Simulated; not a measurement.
# Pt2Mg, PBE: a self-consistent calculation at fixed positions

Program: an electronic-structure code (development build), plane waves with its own PAW datasets. The system is an isolated atom, molecule or cluster in a periodic box.

## Input

Lengths are in Å, energies in eV and positions fractional. Keys for the starting density, mixing and convergence are left out.

```yaml
crystal:
  lattice:
    - [9.811316, 0.0, 0.0]
    - [0.0, 9.379873, 0.0]
    - [0.0, 0.0, 9.173319]
  atoms:
    - { symbol: Pt, position: [0.545903074, 0.392131588, 0.599038853] }
    - { symbol: Mg, position: [0.625112006, 0.607868412, 0.425733528] }
    - { symbol: Pt, position: [0.374887994, 0.513328137, 0.400961147] }
kpoints:
  mp_grid: { grid: [1, 1, 1], shift: [0.0, 0.0, 0.0] }
magnetization:
  spin_polarized: false
scf:
  occupations: { method: gaussian, width: 0.0792 }
  lower_state_search: "off"
hamiltonian:
  pseudopotentials: { kind: paw }
  xc: pbe
basis:
  ecutwfc: 420
```

## Result

- Free energy: -26962.9216 eV per cell, -8987.6405 eV per atom (its zero depends on the PAW datasets)
- Energy extrapolated to zero smearing: -26962.9119 eV per cell
- Valence electrons: 46
- k-points at the start of the run: 1
- Spin: not polarised

Electrons near each atom are the smooth valence density's integral over a sphere (radii in Å: Pt 1.40, Mg 1.40). The spheres may overlap, only waves up to 11 Å⁻¹ are summed, and the values aren't ionic charges.

| Atom | Electrons |
|---|---|
| Pt 1 | 16.69 |
| Mg 2 | 8.74 |
| Pt 3 | 16.71 |

Long-wave Fourier components of the smooth valence density, as its integral over the cell times exp(-iG·r), in electrons:

| h k l | d, Å | Re | Im |
|---|---|---|---|
| 1 0 0 | 9.811 | -35.4 | -0.85 |
| 0 1 0 | 9.380 | -37.7 | -3.60 |
| 0 0 1 | 9.173 | -36.0 | -4.08 |
| 1 1 0 | 6.780 | 28.8 | 7.75 |
| 1 -1 0 | 6.780 | 28.6 | -1.91 |
| 1 0 1 | 6.701 | 21.1 | 0.58 |
| 1 0 -1 | 6.701 | 34.3 | -0.54 |
| 0 1 1 | 6.558 | 38.5 | 7.31 |
| 0 1 -1 | 6.558 | 20.6 | -2.76 |
| 1 1 1 | 5.452 | -23.6 | -4.30 |
| 1 1 -1 | 5.452 | -20.9 | -6.03 |
| 1 -1 1 | 5.452 | -9.04 | -2.83 |
| 1 -1 -1 | 5.452 | -36.3 | 6.04 |
| 2 0 0 | 4.906 | 12.8 | -1.47 |

This state isn't known to be the ground state.
